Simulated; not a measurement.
# Li6Gd2Sb4, PBE +U: a self-consistent calculation at fixed positions

Program: an electronic-structure code (development build), plane waves with its own PAW datasets. The cell is a known structure type with other elements put in, at an estimated volume. It was generated, and needn't be a real material.

## Input

Lengths are in Å, energies in eV and positions fractional. Keys for the starting density, mixing and convergence are left out.

```yaml
crystal:
  lattice:
    - [4.56764616, 0.0, 0.0]
    - [-2.28382358, 3.95570026, 0.0]
    - [0.0, 0.0, 14.49368466]
  atoms:
    - { symbol: Li, position: [0.3333, 0.6667, 0.3215] }
    - { symbol: Li, position: [0.3333, 0.6667, 0.8215] }
    - { symbol: Li, position: [0.6667, 0.3333, 0.1785] }
    - { symbol: Li, position: [0.6667, 0.3333, 0.6785] }
    - { symbol: Li, position: [0.0, 0.0, 0.25] }
    - { symbol: Li, position: [0.0, 0.0, 0.75] }
    - { symbol: Gd, position: [0.0, 0.0, 0.0] }
    - { symbol: Gd, position: [0.0, 0.0, 0.5] }
    - { symbol: Sb, position: [0.3333, 0.6667, 0.12306] }
    - { symbol: Sb, position: [0.3333, 0.6667, 0.62306] }
    - { symbol: Sb, position: [0.6667, 0.3333, 0.37694] }
    - { symbol: Sb, position: [0.6667, 0.3333, 0.87694] }
kpoints:
  mp_grid: { grid: [5, 5, 2], shift: [0.0, 0.0, 0.0] }
magnetization:
  spin_polarized: true
scf:
  occupations: { method: fermi_dirac }
hamiltonian:
  pseudopotentials: { kind: paw }
  xc: pbe
  hubbard:
    projectors: all-electron-ortho-atomic
    sites: [{ species: Gd, l: f, u: 4.93, j: 0.78 }]
basis:
  ecutwfc: 420
```

## Result

- Free energy: -45840.2729 eV per cell, -3820.0227 eV per atom (its zero depends on the PAW datasets)
- Energy extrapolated to zero smearing: -45840.2553 eV per cell
- Valence electrons: 114
- k-points at the start of the run: 18
- Spin: collinear
- Total spin moment of the cell: about 14.1 μB

Electrons near each atom are the smooth valence density's integral over a sphere (radii in Å: Li 1.40, Gd 1.40, Sb 1.40). The spheres may overlap, only waves up to 11 Å⁻¹ are summed, and the values aren't ionic charges. The spin moments are the program's own, from other spheres that don't overlap.

| Atom | Electrons | Spin moment, μB |
|---|---|---|
| Li 1 | 2.78 | -0.01 |
| Li 2 | 2.78 | -0.01 |
| Li 3 | 2.78 | -0.01 |
| Li 4 | 2.78 | -0.01 |
| Li 5 | 2.53 | 0.00 |
| Li 6 | 2.53 | 0.00 |
| Gd 7 | 15.61 | 7.07 |
| Gd 8 | 15.61 | 7.07 |
| Sb 9 | 13.25 | -0.04 |
| Sb 10 | 13.25 | -0.04 |
| Sb 11 | 13.25 | -0.04 |
| Sb 12 | 13.25 | -0.04 |

Long-wave Fourier components of the smooth valence density, as the integral over the cell of the density times exp(-iG·r), in electrons:

| h k l | d, Å | Re | Im |
|---|---|---|---|
| 0 0 2 | 7.247 | 21.3 | 0.00 |
| 0 1 0 | 3.956 | 3.33 | 0.00 |
| 1 0 0 | 3.956 | 3.33 | 0.00 |
| 1 -1 0 | 3.956 | 3.30 | 0.00 |
| 0 0 4 | 3.623 | -15.1 | 0.00 |
| 0 1 2 | 3.472 | 50.4 | 0.00 |
| 0 1 -2 | 3.472 | -7.96 | 0.00 |
| 1 0 2 | 3.472 | -7.96 | 0.00 |
| 1 0 -2 | 3.472 | 50.4 | 0.00 |
| 1 -1 2 | 3.472 | 50.4 | 0.00 |
| 1 -1 -2 | 3.472 | -7.95 | 0.00 |
| 0 1 4 | 2.672 | 46.0 | 0.00 |
| 0 1 -4 | 2.672 | 31.4 | 0.00 |
| 1 0 4 | 2.672 | 31.4 | 0.00 |

This state isn't known to be the ground state.
